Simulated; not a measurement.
# Fe4F12, PBE: a self-consistent calculation at fixed positions

Program: an electronic-structure code (development build), plane waves with its own PAW datasets. The cell is strained, with displaced atoms. It was generated, and needn't be a real material.

## Input

Lengths are in Å, energies in eV and positions fractional. Keys for the starting density, mixing and convergence are left out.

```yaml
crystal:
  lattice:
    - [7.936328, 4.521027, -0.032718]
    - [-2.650527, 4.529833, -0.000877]
    - [-2.661603, 1.50268, 4.480544]
  atoms:
    - { symbol: Fe, position: [0.994657, 0.995959, 0.004566] }
    - { symbol: Fe, position: [0.490838, 0.507032, 0.99421] }
    - { symbol: Fe, position: [0.246823, 0.253393, 0.486871] }
    - { symbol: Fe, position: [0.749108, 0.738296, 0.506037] }
    - { symbol: F, position: [0.082493, 0.170074, 0.240327] }
    - { symbol: F, position: [0.582289, 0.669115, 0.25183] }
    - { symbol: F, position: [0.373678, 0.293563, 0.237259] }
    - { symbol: F, position: [0.876873, 0.793155, 0.260818] }
    - { symbol: F, position: [0.174446, 0.669084, 0.243467] }
    - { symbol: F, position: [0.674049, 0.177201, 0.254543] }
    - { symbol: F, position: [0.420543, 0.334673, 0.742684] }
    - { symbol: F, position: [0.919935, 0.838274, 0.738688] }
    - { symbol: F, position: [0.12741, 0.214208, 0.745979] }
    - { symbol: F, position: [0.623639, 0.713096, 0.756079] }
    - { symbol: F, position: [0.343078, 0.831331, 0.75771] }
    - { symbol: F, position: [0.831634, 0.326201, 0.753484] }
kpoints:
  mp_grid: { grid: [2, 4, 4], shift: [0.0, 0.5, 0.0] }
magnetization:
  spin_polarized: false
scf:
  occupations: { method: fermi_dirac }
  lower_state_search: "off"
hamiltonian:
  pseudopotentials: { kind: paw }
  xc: pbe
basis:
  ecutwfc: 420
```

## Result

- Free energy: -27617.1705 eV per cell, -1726.0732 eV per atom (its zero depends on the PAW datasets)
- Energy extrapolated to zero smearing: -27616.7858 eV per cell
- Valence electrons: 148
- k-points at the start of the run: 16
- Spin: not polarised

Electrons near each atom are the smooth valence density's integral over a sphere (radii in Å: Fe 1.40, F 0.96). The spheres may overlap, only waves up to 11 Å⁻¹ are summed, and the values aren't ionic charges.

| Atom | Electrons |
|---|---|
| Fe 1 | 16.06 |
| Fe 2 | 16.32 |
| Fe 3 | 16.05 |
| Fe 4 | 16.07 |
| F 5 | 6.69 |
| F 6 | 6.68 |
| F 7 | 6.68 |
| F 8 | 6.68 |
| F 9 | 6.66 |
| F 10 | 6.64 |
| F 11 | 6.66 |
| F 12 | 6.67 |
| F 13 | 6.65 |
| F 14 | 6.66 |
| F 15 | 6.70 |
| F 16 | 6.68 |

Long-wave Fourier components of the smooth valence density, as its integral over the cell times exp(-iG·r), in electrons:

| h k l | d, Å | Re | Im |
|---|---|---|---|
| 1 0 0 | 8.628 | -0.24 | -0.29 |
| 1 0 -1 | 4.644 | 1.02 | -0.11 |
| 0 1 0 | 4.528 | -1.31 | 0.51 |
| 0 1 1 | 4.526 | -0.61 | 0.12 |
| 0 0 1 | 4.475 | 0.29 | -0.46 |
| 1 -1 -1 | 4.333 | -0.24 | 2.85 |
| 2 0 0 | 4.314 | 0.02 | 2.36 |
| 1 1 0 | 4.295 | 1.08 | -0.31 |
| 2 0 -1 | 3.788 | 65.8 | -0.01 |
| 1 -1 0 | 3.774 | 66.7 | 2.42 |
| 1 1 1 | 3.747 | 66.1 | 0.45 |
| 1 0 1 | 3.528 | -2.32 | -2.77 |
| 2 -1 -1 | 3.439 | -1.31 | -0.40 |
| 2 1 0 | 3.400 | 0.84 | 2.16 |

This state isn't known to be the ground state.
